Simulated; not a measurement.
# Ba2Pb2Sb2F2, PBE: a self-consistent calculation at fixed positions

Program: an electronic-structure code (development build), plane waves with its own PAW datasets. The cell is a known structure type with other elements put in, at an estimated volume. It was generated, and needn't be a real material.

## Input

Lengths are in Å, energies in eV and positions fractional. Keys for the starting density, mixing and convergence are left out.

```yaml
crystal:
  lattice:
    - [4.625404, 0.0, 0.0]
    - [0.0, 4.625404, 0.0]
    - [0.0, 0.0, 9.838277]
  atoms:
    - { symbol: Ba, position: [0.25, 0.25, 0.35865] }
    - { symbol: Ba, position: [0.75, 0.75, 0.64135] }
    - { symbol: Pb, position: [0.25, 0.75, 0.0] }
    - { symbol: Pb, position: [0.75, 0.25, 0.0] }
    - { symbol: Sb, position: [0.25, 0.25, 0.81486] }
    - { symbol: Sb, position: [0.75, 0.75, 0.18514] }
    - { symbol: F, position: [0.25, 0.75, 0.5] }
    - { symbol: F, position: [0.75, 0.25, 0.5] }
kpoints:
  mp_grid: { grid: [4, 4, 2], shift: [0.0, 0.0, 0.0] }
magnetization:
  spin_polarized: false
scf:
  occupations: { method: fermi_dirac }
  lower_state_search: "off"
hamiltonian:
  pseudopotentials: { kind: paw }
  xc: pbe
basis:
  ecutwfc: 420
```

## Result

- Free energy: -50303.8730 eV per cell, -6287.9841 eV per atom (its zero depends on the PAW datasets)
- Energy extrapolated to zero smearing: -50303.8457 eV per cell
- Valence electrons: 92
- k-points at the start of the run: 12
- Spin: not polarised

Electrons near each atom are the smooth valence density's integral over a sphere (radii in Å: Ba 1.40, Pb 1.40, Sb 1.40, F 0.96). The spheres may overlap, only waves up to 11 Å⁻¹ are summed, and the values aren't ionic charges.

| Atom | Electrons |
|---|---|
| Ba 1 | 7.35 |
| Ba 2 | 7.35 |
| Pb 3 | 12.19 |
| Pb 4 | 12.19 |
| Sb 5 | 13.25 |
| Sb 6 | 13.25 |
| F 7 | 6.69 |
| F 8 | 6.69 |

Long-wave Fourier components of the smooth valence density, as its integral over the cell times exp(-iG·r), in electrons:

| h k l | d, Å | Re | Im |
|---|---|---|---|
| 0 0 1 | 9.838 | 12.4 | 0.00 |
| 0 0 2 | 4.919 | 15.2 | 0.00 |
| 0 1 1 | 4.186 | 12.1 | 0.00 |
| 0 1 -1 | 4.186 | -12.1 | 0.00 |
| 1 0 1 | 4.186 | 12.1 | 0.00 |
| 1 0 -1 | 4.186 | -12.1 | 0.00 |
| 0 1 2 | 3.370 | 22.4 | 0.00 |
| 0 1 -2 | 3.370 | -22.4 | 0.00 |
| 1 0 2 | 3.370 | 22.4 | 0.00 |
| 1 0 -2 | 3.370 | -22.4 | 0.00 |
| 0 0 3 | 3.279 | -6.10 | 0.00 |
| 1 1 0 | 3.271 | 0.96 | 0.00 |
| 1 -1 0 | 3.271 | -0.96 | 0.00 |
| 1 1 1 | 3.104 | 1.62 | 0.00 |

This state isn't known to be the ground state.
